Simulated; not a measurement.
# CoO2, PBE +U with spin-orbit coupling: a self-consistent calculation at fixed positions

Program: an electronic-structure code (development build), plane waves with its own PAW datasets. The cell is a known structure type with other elements put in, at an estimated volume. It was generated, and needn't be a real material.

## Input

Lengths are in Å, energies in eV and positions fractional. Keys for the starting density, mixing and convergence are left out.

```yaml
crystal:
  lattice:
    - [0.0, 2.333118, 2.333118]
    - [2.333118, 0.0, 2.333118]
    - [2.333118, 2.333118, 0.0]
  atoms:
    - { symbol: Co, position: [0.0, 0.0, 0.0], spin: 3, spin_axis: [0.70711, 0.70711, 0.0] }
    - { symbol: O, position: [0.25, 0.25, 0.25] }
    - { symbol: O, position: [0.75, 0.75, 0.75] }
kpoints:
  mp_grid: { grid: [7, 7, 7], shift: [0.0, 0.0, 0.0] }
magnetization:
  noncollinear: true
  spin_orbit: true
scf:
  occupations: { method: gaussian, width: 0.068 }
hamiltonian:
  pseudopotentials: { kind: paw_fr }
  xc: pbe
  hubbard:
    projectors: all-electron-ortho-atomic
    sites: [{ species: Co, l: d, u_eff: 6.9 }]
basis:
  ecutwfc: 420
```

## Result

- Free energy: -6254.4647 eV per cell, -2084.8216 eV per atom (its zero depends on the PAW datasets)
- Energy extrapolated to zero smearing: -6254.4624 eV per cell
- Valence electrons: 29
- k-points at the start of the run: 64
- Spin: spinor wavefunctions
- Total spin moment of the cell: about (0.7, 0.7, 0.0) μB

Electrons near each atom are the smooth valence density's integral over a sphere (radii in Å: Co 1.39, O 0.95). The spheres may overlap, only waves up to 11 Å⁻¹ are summed, and the values aren't ionic charges. The spin moments are the program's own, under a smooth weight round each atom that overlaps its neighbours', so an atom can show some of a neighbour's spin and they needn't add up to the total.

| Atom | Electrons | Spin moment (x, y, z), μB |
|---|---|---|
| Co 1 | 17.18 | 1.47, 1.47, 0.00 |
| O 2 | 5.62 | -0.28, -0.28, 0.00 |
| O 3 | 5.62 | -0.28, -0.28, 0.00 |

Eigenvalues of the Hubbard occupation matrices (spin and orbital together):

- Co 1 3d: 0.14 0.14 0.14 0.92 0.92 0.93 0.99 0.99 1.00 1.00

Long-wave Fourier components of the smooth valence density, as the integral over the cell of the density times exp(-iG·r), in electrons:

| h k l | d, Å | Re | Im |
|---|---|---|---|
| 0 0 1 | 2.694 | 11.7 | 0.00 |
| 0 1 0 | 2.694 | 11.7 | 0.00 |
| 1 0 0 | 2.694 | 11.7 | 0.00 |
| 1 1 1 | 2.694 | 11.7 | 0.00 |
| 0 1 1 | 2.333 | 3.58 | 0.00 |
| 1 0 1 | 2.333 | 3.58 | 0.00 |
| 1 1 0 | 2.333 | 3.58 | 0.00 |
| 1 -1 0 | 1.650 | 12.3 | 0.00 |
| 1 2 1 | 1.650 | 12.3 | 0.00 |
| 2 1 1 | 1.650 | 12.3 | 0.00 |
| 0 1 -1 | 1.650 | 12.3 | 0.00 |
| 1 0 -1 | 1.650 | 12.3 | 0.00 |
| 1 1 2 | 1.650 | 12.3 | 0.00 |
| 0 2 1 | 1.407 | 6.51 | 0.00 |

This state isn't known to be the ground state.
